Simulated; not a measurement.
# H2Sr2I2, PBE: a self-consistent calculation at fixed positions

Program: an electronic-structure code (development build), plane waves with its own PAW datasets. The cell is a crystal's, with a point defect. It was generated, and needn't be a real material.

## Input

Lengths are in Å, energies in eV and positions fractional. Keys for the starting density, mixing and convergence are left out.

```yaml
crystal:
  lattice:
    - [4.594935, -0.04879, 0.026192]
    - [-0.04879, 4.460415, 0.172652]
    - [0.050634, 0.333769, 8.549524]
  atoms:
    - { symbol: H, position: [0.01188, 0.499468, 0.187173] }
    - { symbol: Sr, position: [0.512789, 0.997197, 0.796042] }
    - { symbol: Sr, position: [0.002196, 0.015323, 0.993594] }
    - { symbol: H, position: [0.490163, 0.494439, 0.989557] }
    - { symbol: I, position: [0.001629, 0.511361, 0.692431] }
    - { symbol: I, position: [0.488624, 0.993024, 0.315563] }
kpoints:
  mp_grid: { grid: [4, 4, 2], shift: [0.5, 0.5, 0.5] }
magnetization:
  spin_polarized: false
scf:
  occupations: { method: fermi_dirac }
  lower_state_search: "off"
hamiltonian:
  pseudopotentials: { kind: paw }
  xc: pbe
basis:
  ecutwfc: 420
```

## Result

- Free energy: -22146.3149 eV per cell, -3691.0525 eV per atom (its zero depends on the PAW datasets)
- Energy extrapolated to zero smearing: -22146.2618 eV per cell
- Valence electrons: 56
- k-points at the start of the run: 16
- Spin: not polarised

Electrons near each atom are the smooth valence density's integral over a sphere (radii in Å: H 0.66, Sr 1.40, I 1.40). The spheres may overlap, only waves up to 11 Å⁻¹ are summed, and the values aren't ionic charges.

| Atom | Electrons |
|---|---|
| H 1 | 0.53 |
| Sr 2 | 8.11 |
| Sr 3 | 8.08 |
| H 4 | 0.55 |
| I 5 | 15.14 |
| I 6 | 15.02 |

Long-wave Fourier components of the smooth valence density, as the integral over the cell of the density times exp(-iG·r), in electrons:

| h k l | d, Å | Re | Im |
|---|---|---|---|
| 0 0 1 | 8.530 | 0.69 | 7.83 |
| 1 0 0 | 4.594 | 0.05 | -0.76 |
| 0 1 0 | 4.449 | 11.1 | 0.95 |
| 0 0 2 | 4.265 | -17.2 | 4.67 |
| 0 1 1 | 4.077 | 5.53 | -17.4 |
| 1 0 1 | 4.066 | 3.24 | 17.1 |
| 1 0 -1 | 4.023 | 5.65 | -16.3 |
| 0 1 -1 | 3.825 | 5.96 | 14.7 |
| 1 -1 0 | 3.232 | -21.4 | 0.04 |
| 0 1 2 | 3.206 | 1.39 | 17.0 |
| 1 1 0 | 3.161 | -20.9 | -0.48 |
| 1 0 2 | 3.146 | 7.03 | -17.4 |
| 1 0 -2 | 3.106 | 6.46 | 17.5 |
| 1 -1 -1 | 3.071 | 11.6 | 4.63 |

This state isn't known to be the ground state.
